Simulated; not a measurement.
# Na3SO4F, a composed functional: a self-consistent calculation at fixed positions

Program: an electronic-structure code (development build), plane waves with its own PAW datasets. The cell matches entry 9000296 of the Crystallography Open Database, at 1.040 times its volume per atom. It carries a charge of +1 e.

## Input

Lengths are in Å, energies in eV and positions fractional. Keys for the starting density, mixing and convergence are left out.

```yaml
crystal:
  lattice:
    - [4.909471, 0.0, 0.0]
    - [-0.154214, 4.90705, 0.0]
    - [-0.154214, -0.159137, 4.904467]
  atoms:
    - { symbol: Na, position: [0.5, 0.5, 0.0] }
    - { symbol: Na, position: [0.0, 0.5, 0.5] }
    - { symbol: Na, position: [0.5, 0.0, 0.5] }
    - { symbol: S, position: [0.496, 0.496, 0.496] }
    - { symbol: O, position: [0.315, 0.315, 0.315] }
    - { symbol: O, position: [0.671, 0.671, 0.325] }
    - { symbol: O, position: [0.325, 0.671, 0.671] }
    - { symbol: O, position: [0.671, 0.325, 0.671] }
    - { symbol: F, position: [0.0, 0.0, 0.0] }
kpoints:
  mp_grid: { grid: [2, 2, 2], shift: [0, 0, 0] }
magnetization:
  spin_polarized: false
scf:
  occupations: { method: fermi_dirac }
hamiltonian:
  pseudopotentials: { kind: paw }
  xc: { exchange: pbe, correlation: pbe, exx: { coeff: 0.23 } }
total_charge: 1
basis:
  ecutwfc: 420
```

## Result

The hybrid ran on the mesh above. Its free energy and density were then corrected to a 4×4×4 mesh, by adding the change that a PBE run showed between the two meshes.

- Free energy: -8439.9681 eV per cell, -937.7742 eV per atom (its zero depends on the PAW datasets)
- Valence electrons: 63
- k-points at the start of the run: 4
- Spin: not polarised

Electrons near each atom are the smooth valence density's integral over a sphere (radii in Å: Na 1.40, S 1.32, O 0.95, F 0.96). The spheres may overlap, only waves up to 11 Å⁻¹ are summed, and the values aren't ionic charges.

| Atom | Electrons |
|---|---|
| Na 1 | 9.26 |
| Na 2 | 9.26 |
| Na 3 | 9.26 |
| S 4 | 10.10 |
| O 5 | 5.97 |
| O 6 | 5.99 |
| O 7 | 5.99 |
| O 8 | 5.99 |
| F 9 | 6.38 |

Long-wave Fourier components of the smooth valence density, as the integral over the cell of the density times exp(-iG·r), in electrons:

| h k l | d, Å | Re | Im |
|---|---|---|---|
| 0 1 0 | 4.904 | -15.1 | -0.37 |
| 1 0 0 | 4.904 | -15.1 | -0.37 |
| 0 0 1 | 4.904 | -15.1 | -0.37 |
| 1 -1 0 | 3.526 | 5.81 | 0.00 |
| 0 1 -1 | 3.526 | 5.81 | 0.00 |
| 1 0 -1 | 3.526 | 5.81 | 0.00 |
| 0 1 1 | 3.413 | 5.25 | -0.15 |
| 1 1 0 | 3.413 | 5.25 | -0.15 |
| 1 0 1 | 3.413 | 5.25 | -0.15 |
| 1 1 -1 | 2.863 | 21.5 | -12.4 |
| 1 -1 1 | 2.863 | 21.5 | -12.4 |
| 1 -1 -1 | 2.863 | 21.5 | 12.4 |
| 1 1 1 | 2.744 | 20.3 | 12.4 |
| 0 2 0 | 2.452 | 15.5 | -0.44 |

This state isn't known to be the ground state.
